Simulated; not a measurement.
# O7Be4Te, r2SCAN: a self-consistent calculation at fixed positions

Program: an electronic-structure code (development build), plane waves with its own PAW datasets. The cell is strained, with displaced atoms. It was generated, and needn't be a real material.

## Input

Lengths are in Å, energies in eV and positions fractional. Keys for the starting density, mixing and convergence are left out.

```yaml
crystal:
  lattice:
    - [0.074576, 3.666961, 3.659112]
    - [3.683897, 0.009969, 3.723719]
    - [3.673179, 3.72085, 0.020687]
  atoms:
    - { symbol: O, position: [0.76382, 0.736635, 0.744191] }
    - { symbol: O, position: [0.762665, 0.24082, 0.252783] }
    - { symbol: O, position: [0.758614, 0.254775, 0.733368] }
    - { symbol: O, position: [0.248299, 0.739626, 0.745781] }
    - { symbol: O, position: [0.247183, 0.746785, 0.271494] }
    - { symbol: O, position: [0.731166, 0.744469, 0.272871] }
    - { symbol: O, position: [0.282412, 0.242751, 0.75299] }
    - { symbol: Be, position: [0.627752, 0.613524, 0.636308] }
    - { symbol: Be, position: [0.100234, 0.627164, 0.632411] }
    - { symbol: Be, position: [0.668311, 0.62623, 0.105799] }
    - { symbol: Be, position: [0.617867, 0.142833, 0.614307] }
    - { symbol: Te, position: [0.977676, 0.02473, 0.984013] }
kpoints:
  mp_grid: { grid: [4, 4, 4], shift: [0.0, 0.0, 0.0] }
magnetization:
  spin_polarized: false
scf:
  occupations: { method: fermi_dirac }
  lower_state_search: "off"
hamiltonian:
  pseudopotentials: { kind: paw }
  xc: r2scan
basis:
  ecutwfc: 500
```

## Result

- Free energy: -11355.2919 eV per cell, -946.2743 eV per atom (its zero depends on the PAW datasets)
- Energy extrapolated to zero smearing: -11355.2919 eV per cell
- Valence electrons: 66
- k-points at the start of the run: 36
- Spin: not polarised

Electrons near each atom are the smooth valence density's integral over a sphere (radii in Å: O 0.95, Be 1.31, Te 1.40). The spheres may overlap, only waves up to 11 Å⁻¹ are summed, and the values aren't ionic charges.

| Atom | Electrons |
|---|---|
| O 1 | 6.12 |
| O 2 | 6.06 |
| O 3 | 6.12 |
| O 4 | 5.97 |
| O 5 | 5.88 |
| O 6 | 6.00 |
| O 7 | 6.02 |
| Be 8 | 5.69 |
| Be 9 | 6.13 |
| Be 10 | 5.02 |
| Be 11 | 5.83 |
| Te 12 | 15.83 |

Long-wave Fourier components of the smooth valence density, as the integral over the cell of the density times exp(-iG·r), in electrons:

| h k l | d, Å | Re | Im |
|---|---|---|---|
| 1 1 1 | 4.279 | 7.89 | -5.63 |
| 0 1 0 | 4.263 | 9.18 | 4.90 |
| 0 0 1 | 4.246 | 7.79 | 7.84 |
| 1 0 0 | 4.163 | 9.82 | 8.20 |
| 1 0 1 | 3.688 | 15.1 | 1.56 |
| 1 1 0 | 3.680 | 15.3 | -0.03 |
| 0 1 1 | 3.640 | 15.3 | -2.49 |
| 0 1 -1 | 2.621 | 3.79 | -2.30 |
| 1 2 1 | 2.619 | 3.89 | -0.84 |
| 1 1 2 | 2.614 | 3.84 | 0.69 |
| 2 1 1 | 2.589 | 3.90 | 2.85 |
| 1 -1 0 | 2.568 | 3.36 | 1.54 |
| 1 0 -1 | 2.558 | 3.94 | -0.11 |
| 1 2 0 | 2.236 | 7.64 | -4.69 |

This state isn't known to be the ground state.
